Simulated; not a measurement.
# Sn11O24, PBE +U: a self-consistent calculation at fixed positions

Program: an electronic-structure code (development build), plane waves with its own PAW datasets. The cell is a crystal's, with a point defect. It was generated, and needn't be a real material.

## Input

Lengths are in Å, energies in eV and positions fractional. Keys for the starting density, mixing and convergence are left out.

```yaml
crystal:
  lattice:
    - [4.69566202, 4.69566202, 0.0]
    - [-4.69566202, 4.69566202, 0.0]
    - [0.0, 0.0, 9.2974108]
  atoms:
    - { symbol: Sn, position: [0.0, 0.0, 0.333333333] }
    - { symbol: Sn, position: [0.0, 0.0, 0.666666667] }
    - { symbol: Sn, position: [0.5, 0.5, 0.0] }
    - { symbol: Sn, position: [0.5, 0.5, 0.333333333] }
    - { symbol: Sn, position: [0.5, 0.5, 0.666666667] }
    - { symbol: Sn, position: [0.492116252, 0.0, 0.173370534] }
    - { symbol: Sn, position: [0.5, 0.0, 0.5] }
    - { symbol: Sn, position: [0.492116252, 0.0, 0.826629466] }
    - { symbol: Sn, position: [0.0, 0.5, 0.166666667] }
    - { symbol: Sn, position: [0.0, 0.5, 0.5] }
    - { symbol: Sn, position: [0.0, 0.5, 0.833333333] }
    - { symbol: O, position: [0.304, 0.0, 0.0] }
    - { symbol: O, position: [0.304, 0.0, 0.333333333] }
    - { symbol: O, position: [0.304, 0.0, 0.666666667] }
    - { symbol: O, position: [0.804, 0.5, 0.0] }
    - { symbol: O, position: [0.804, 0.5, 0.333333333] }
    - { symbol: O, position: [0.804, 0.5, 0.666666667] }
    - { symbol: O, position: [0.696, 0.0, 0.0], spin: 1.0 }
    - { symbol: O, position: [0.696, 0.0, 0.333333333] }
    - { symbol: O, position: [0.696, 0.0, 0.666666667] }
    - { symbol: O, position: [0.196, 0.5, 0.0] }
    - { symbol: O, position: [0.196, 0.5, 0.333333333] }
    - { symbol: O, position: [0.196, 0.5, 0.666666667] }
    - { symbol: O, position: [0.5, 0.696, 0.166666667] }
    - { symbol: O, position: [0.5, 0.696, 0.5] }
    - { symbol: O, position: [0.5, 0.696, 0.833333333] }
    - { symbol: O, position: [0.0, 0.196, 0.166666667] }
    - { symbol: O, position: [0.0, 0.196, 0.5] }
    - { symbol: O, position: [0.0, 0.196, 0.833333333] }
    - { symbol: O, position: [0.5, 0.304, 0.166666667] }
    - { symbol: O, position: [0.5, 0.304, 0.5] }
    - { symbol: O, position: [0.5, 0.304, 0.833333333] }
    - { symbol: O, position: [0.0, 0.804, 0.166666667] }
    - { symbol: O, position: [0.0, 0.804, 0.5] }
    - { symbol: O, position: [0.0, 0.804, 0.833333333] }
kpoints:
  mp_grid: { grid: [3, 3, 2], shift: [0.5, 0.5, 0.5] }
magnetization:
  spin_polarized: true
scf:
  occupations: { method: fermi_dirac }
hamiltonian:
  pseudopotentials: { kind: paw }
  xc: pbe
  hubbard:
    projectors: all-electron-ortho-atomic
    sites: [{ species: O, l: p, u_eff: 7.87 }]
basis:
  ecutwfc: 420
total_charge: -3
```

## Result

- Free energy: -79776.1764 eV per cell, -2279.3193 eV per atom (its zero depends on the PAW datasets)
- Energy extrapolated to zero smearing: -79776.1764 eV per cell
- Valence electrons: 301
- k-points at the start of the run: 4
- Spin: collinear

Electrons near each atom are the smooth valence density's integral over a sphere (radii in Å: Sn 1.40, O 0.95). The spheres may overlap, only waves up to 11 Å⁻¹ are summed, and the values aren't ionic charges. The spin moments are the program's own, from other spheres that don't overlap.

| Atom | Electrons | Spin moment, μB |
|---|---|---|
| Sn 1 | 12.90 | 0.00 |
| Sn 2 | 12.90 | 0.00 |
| Sn 3 | 12.87 | 0.00 |
| Sn 4 | 12.90 | 0.00 |
| Sn 5 | 12.90 | 0.00 |
| Sn 6 | 12.92 | -0.01 |
| Sn 7 | 12.93 | 0.00 |
| Sn 8 | 12.92 | -0.01 |
| Sn 9 | 12.92 | 0.00 |
| Sn 10 | 12.89 | 0.00 |
| Sn 11 | 12.92 | 0.00 |
| O 12 | 5.70 | 0.30 |
| O 13 | 5.98 | 0.00 |
| O 14 | 5.98 | 0.00 |
| O 15 | 5.94 | 0.00 |
| O 16 | 5.95 | 0.00 |
| O 17 | 5.95 | 0.00 |
| O 18 | 5.54 | 0.72 |
| O 19 | 5.95 | 0.00 |
| O 20 | 5.95 | 0.00 |
| O 21 | 5.94 | 0.00 |
| O 22 | 5.95 | 0.00 |
| O 23 | 5.95 | 0.00 |
| O 24 | 5.95 | -0.01 |
| O 25 | 5.95 | 0.00 |
| O 26 | 5.95 | -0.01 |
| O 27 | 5.80 | 0.01 |
| O 28 | 5.95 | 0.00 |
| O 29 | 5.80 | 0.01 |
| O 30 | 5.95 | -0.01 |
| O 31 | 5.95 | 0.00 |
| O 32 | 5.95 | -0.01 |
| O 33 | 5.80 | 0.01 |
| O 34 | 5.95 | 0.00 |
| O 35 | 5.80 | 0.01 |

Long-wave Fourier components of the smooth valence density, as its integral over the cell times exp(-iG·r), in electrons:

| h k l | d, Å | Re | Im |
|---|---|---|---|
| 0 0 1 | 9.297 | -13.3 | 0.00 |
| 0 1 0 | 6.641 | -11.7 | 0.00 |
| 1 0 0 | 6.641 | -11.1 | -1.25 |
| 0 1 1 | 5.404 | -11.9 | 0.00 |
| 0 1 -1 | 5.404 | -11.9 | 0.00 |
| 1 0 1 | 5.404 | -9.96 | -0.64 |
| 1 0 -1 | 5.404 | -9.96 | -0.64 |
| 1 1 0 | 4.696 | -10.3 | -1.15 |
| 1 -1 0 | 4.696 | -10.3 | -1.15 |
| 0 0 2 | 4.649 | -12.1 | 0.00 |
| 1 1 1 | 4.191 | -9.06 | -0.59 |
| 1 1 -1 | 4.191 | -9.06 | -0.59 |
| 1 -1 1 | 4.191 | -9.06 | -0.59 |
| 1 -1 -1 | 4.191 | -9.06 | -0.59 |

This state isn't known to be the ground state.
